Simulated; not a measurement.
# Al2W2O8, PBE: a self-consistent calculation at fixed positions

Program: an electronic-structure code (development build), plane waves with its own PAW datasets. The cell matches entry 1544388 of the Crystallography Open Database, at 1.008 times its volume per atom.

## Input

Lengths are in Å, energies in eV and positions fractional. Keys for the starting density, mixing and convergence are left out.

```yaml
crystal:
  lattice:
    - [4.545919, 2.859684, 0.0]
    - [4.545919, -2.859684, 0.0]
    - [0.181907, 0.0, -4.548797]
  atoms:
    - { symbol: Al, position: [0.259, 0.259, 0.5142] }
    - { symbol: Al, position: [0.741, 0.741, 0.4858] }
    - { symbol: W, position: [0.7716, 0.2284, 0.0] }
    - { symbol: W, position: [0.2284, 0.7716, 0.0] }
    - { symbol: O, position: [0.3953, 0.9055, 0.6988] }
    - { symbol: O, position: [0.0945, 0.6047, 0.3012] }
    - { symbol: O, position: [0.6047, 0.0945, 0.3012] }
    - { symbol: O, position: [0.9055, 0.3953, 0.6988] }
    - { symbol: O, position: [0.1141, 0.1141, 0.2209] }
    - { symbol: O, position: [0.8859, 0.8859, 0.7791] }
    - { symbol: O, position: [0.4023, 0.4023, 0.8025] }
    - { symbol: O, position: [0.5977, 0.5977, 0.1975] }
kpoints:
  mp_grid: { grid: [4, 4, 4], shift: [0.5, 0.5, 0.0] }
magnetization:
  spin_polarized: false
scf:
  occupations: { method: fermi_dirac }
  lower_state_search: "off"
hamiltonian:
  pseudopotentials: { kind: paw }
  xc: pbe
basis:
  ecutwfc: 420
```

## Result

- Free energy: -26393.7382 eV per cell, -2199.4782 eV per atom (its zero depends on the PAW datasets)
- Energy extrapolated to zero smearing: -26393.7367 eV per cell
- Valence electrons: 82
- k-points at the start of the run: 22
- Spin: not polarised

Electrons near each atom are the smooth valence density's integral over a sphere (radii in Å: Al 1.40, W 1.40, O 0.95). The spheres may overlap, only waves up to 11 Å⁻¹ are summed, and the values aren't ionic charges.

| Atom | Electrons |
|---|---|
| Al 1 | 3.79 |
| Al 2 | 3.79 |
| W 3 | 13.39 |
| W 4 | 13.39 |
| O 5 | 5.87 |
| O 6 | 5.87 |
| O 7 | 5.87 |
| O 8 | 5.87 |
| O 9 | 5.84 |
| O 10 | 5.84 |
| O 11 | 5.84 |
| O 12 | 5.84 |

Long-wave Fourier components of the smooth valence density, as its integral over the cell times exp(-iG·r), in electrons:

| h k l | d, Å | Re | Im |
|---|---|---|---|
| 0 1 0 | 4.840 | 2.39 | 0.00 |
| 1 0 0 | 4.840 | 2.39 | 0.00 |
| 0 0 1 | 4.549 | 16.1 | 0.00 |
| 1 1 0 | 4.542 | 15.8 | 0.00 |
| 0 1 1 | 3.350 | 0.63 | 0.00 |
| 1 0 1 | 3.350 | 0.63 | 0.00 |
| 1 1 1 | 3.280 | 19.4 | 0.00 |
| 0 1 -1 | 3.280 | 1.28 | 0.00 |
| 1 0 -1 | 3.280 | 1.28 | 0.00 |
| 1 1 -1 | 3.152 | 19.8 | 0.00 |
| 1 -1 0 | 2.860 | -12.4 | 0.00 |
| 1 2 0 | 2.676 | -0.96 | 0.00 |
| 2 1 0 | 2.676 | -0.96 | 0.00 |
| 1 -1 1 | 2.421 | -1.97 | 0.00 |

This state isn't known to be the ground state.
